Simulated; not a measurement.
# Rb2Gd2S2, PBE +U: a self-consistent calculation at fixed positions

Program: an electronic-structure code (development build), plane waves with its own PAW datasets. The cell is a known structure type with other elements put in, then strained and with its atoms displaced. It was generated, and needn't be a real material.

## Input

Lengths are in Å, energies in eV and positions fractional. Keys for the starting density, mixing and convergence are left out.

```yaml
crystal:
  lattice:
    - [4.775168, -0.026261, 0.032061]
    - [-0.026261, 4.655284, 0.038671]
    - [0.051608, 0.062248, 7.596733]
  atoms:
    - { symbol: Rb, position: [0.979303, 0.532368, 0.662322] }
    - { symbol: Rb, position: [0.498566, 0.003492, 0.36913] }
    - { symbol: Gd, position: [0.022688, 0.949088, 0.981656] }
    - { symbol: Gd, position: [0.503143, 0.488423, 0.99387] }
    - { symbol: S, position: [0.974219, 0.520442, 0.206217] }
    - { symbol: S, position: [0.467729, 0.007302, 0.78715] }
kpoints:
  mp_grid: { grid: [4, 4, 3], shift: [0.0, 0.0, 0.5] }
magnetization:
  spin_polarized: true
scf:
  occupations: { method: methfessel_paxton, width: 0.0311 }
hamiltonian:
  pseudopotentials: { kind: paw }
  xc: pbe
  hubbard:
    projectors: all-electron-ortho-atomic
    sites: [{ species: Gd, l: f, u: 4.87, j: 0.96 }]
basis:
  ecutwfc: 420
```

## Result

- Free energy: -27007.0632 eV per cell, -4501.1772 eV per atom (its zero depends on the PAW datasets)
- Energy extrapolated to zero smearing: -27007.0632 eV per cell
- Valence electrons: 66
- k-points at the start of the run: 26
- Spin: collinear
- Total spin moment of the cell: about 17.8 μB

Electrons near each atom are the smooth valence density's integral over a sphere (radii in Å: Rb 1.40, Gd 1.40, S 1.32). The spheres may overlap, only waves up to 11 Å⁻¹ are summed, and the values aren't ionic charges. The spin moments are the program's own, from other spheres that don't overlap.

| Atom | Electrons | Spin moment, μB |
|---|---|---|
| Rb 1 | 7.53 | 0.12 |
| Rb 2 | 7.50 | 0.08 |
| Gd 3 | 15.98 | 7.39 |
| Gd 4 | 15.92 | 7.53 |
| S 5 | 5.36 | 0.01 |
| S 6 | 5.43 | 0.01 |

Long-wave Fourier components of the smooth valence density, as its integral over the cell times exp(-iG·r), in electrons:

| h k l | d, Å | Re | Im |
|---|---|---|---|
| 0 0 1 | 7.595 | 25.8 | 3.45 |
| 1 0 0 | 4.775 | -0.17 | -1.15 |
| 0 1 0 | 4.655 | -0.53 | 4.88 |
| 1 0 1 | 4.067 | 1.85 | 0.37 |
| 1 0 -1 | 4.018 | -0.05 | -4.24 |
| 0 1 1 | 3.998 | -2.60 | 2.40 |
| 0 1 -1 | 3.940 | -0.96 | 2.98 |
| 0 0 2 | 3.798 | 15.2 | 4.13 |
| 1 -1 0 | 3.352 | 6.10 | -9.58 |
| 1 1 0 | 3.314 | 6.73 | 2.38 |
| 1 -1 -1 | 3.069 | 22.2 | -6.41 |
| 1 -1 1 | 3.064 | 25.2 | -4.10 |
| 1 1 1 | 3.062 | 24.6 | 3.22 |
| 1 1 -1 | 3.014 | 24.5 | 0.95 |

This state isn't known to be the ground state.
